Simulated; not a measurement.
# COH, PBEsol: a self-consistent calculation at fixed positions

Program: an electronic-structure code (development build), plane waves with its own PAW datasets. The system is an isolated atom, molecule or cluster in a periodic box.

## Input

Lengths are in Å, energies in eV and positions fractional. Keys for the starting density, mixing and convergence are left out.

```yaml
crystal:
  lattice:
    - [10.042626, 0.0, 0.0]
    - [0.0, 10.193828, 0.0]
    - [0.0, 0.0, 11.154958]
  atoms:
    - { symbol: C, position: [0.535514599, 0.507549916, 0.46981921], spin: 1.0 }
    - { symbol: O, position: [0.511638451, 0.553046024, 0.572828407] }
    - { symbol: H, position: [0.464485401, 0.446953976, 0.427171593] }
kpoints:
  mp_grid: { grid: [1, 1, 1], shift: [0.0, 0.0, 0.0] }
magnetization:
  spin_polarized: true
scf:
  occupations: { method: gaussian, width: 0.0448 }
hamiltonian:
  pseudopotentials: { kind: paw }
  xc: pbesol
basis:
  ecutwfc: 420
```

## Result

- Free energy: -819.6398 eV per cell, -273.2133 eV per atom (its zero depends on the PAW datasets)
- Energy extrapolated to zero smearing: -819.6398 eV per cell
- Valence electrons: 11
- k-points at the start of the run: 1
- Spin: collinear
- Total spin moment of the cell: about 1.0 μB

Electrons near each atom are the smooth valence density's integral over a sphere (radii in Å: C 1.06, O 0.95, H 0.66). The spheres may overlap, only waves up to 11 Å⁻¹ are summed, and the values aren't ionic charges. The spin moments are the program's own, from other spheres that don't overlap.

| Atom | Electrons | Spin moment, μB |
|---|---|---|
| C 1 | 4.49 | 0.11 |
| O 2 | 5.75 | 0.18 |
| H 3 | 0.88 | 0.05 |

Long-wave Fourier components of the smooth valence density, as its integral over the cell times exp(-iG·r), in electrons:

| h k l | d, Å | Re | Im |
|---|---|---|---|
| 0 0 1 | 11.155 | -9.84 | 1.57 |
| 0 1 0 | 10.194 | -10.2 | 1.88 |
| 1 0 0 | 10.043 | -10.4 | 1.13 |
| 0 1 1 | 7.525 | 8.19 | -3.06 |
| 0 1 -1 | 7.525 | 10.1 | -0.25 |
| 1 0 1 | 7.464 | 9.22 | -2.59 |
| 1 0 -1 | 7.464 | 9.38 | 0.53 |
| 1 1 0 | 7.154 | 9.38 | -2.86 |
| 1 -1 0 | 7.154 | 9.88 | 0.75 |
| 1 1 1 | 6.022 | -7.44 | 3.92 |
| 1 1 -1 | 6.022 | -9.38 | 1.18 |
| 1 -1 1 | 6.022 | -9.69 | 0.81 |
| 1 -1 -1 | 6.022 | -8.01 | -2.05 |
| 0 0 2 | 5.577 | 6.87 | -2.54 |

This state isn't known to be the ground state.
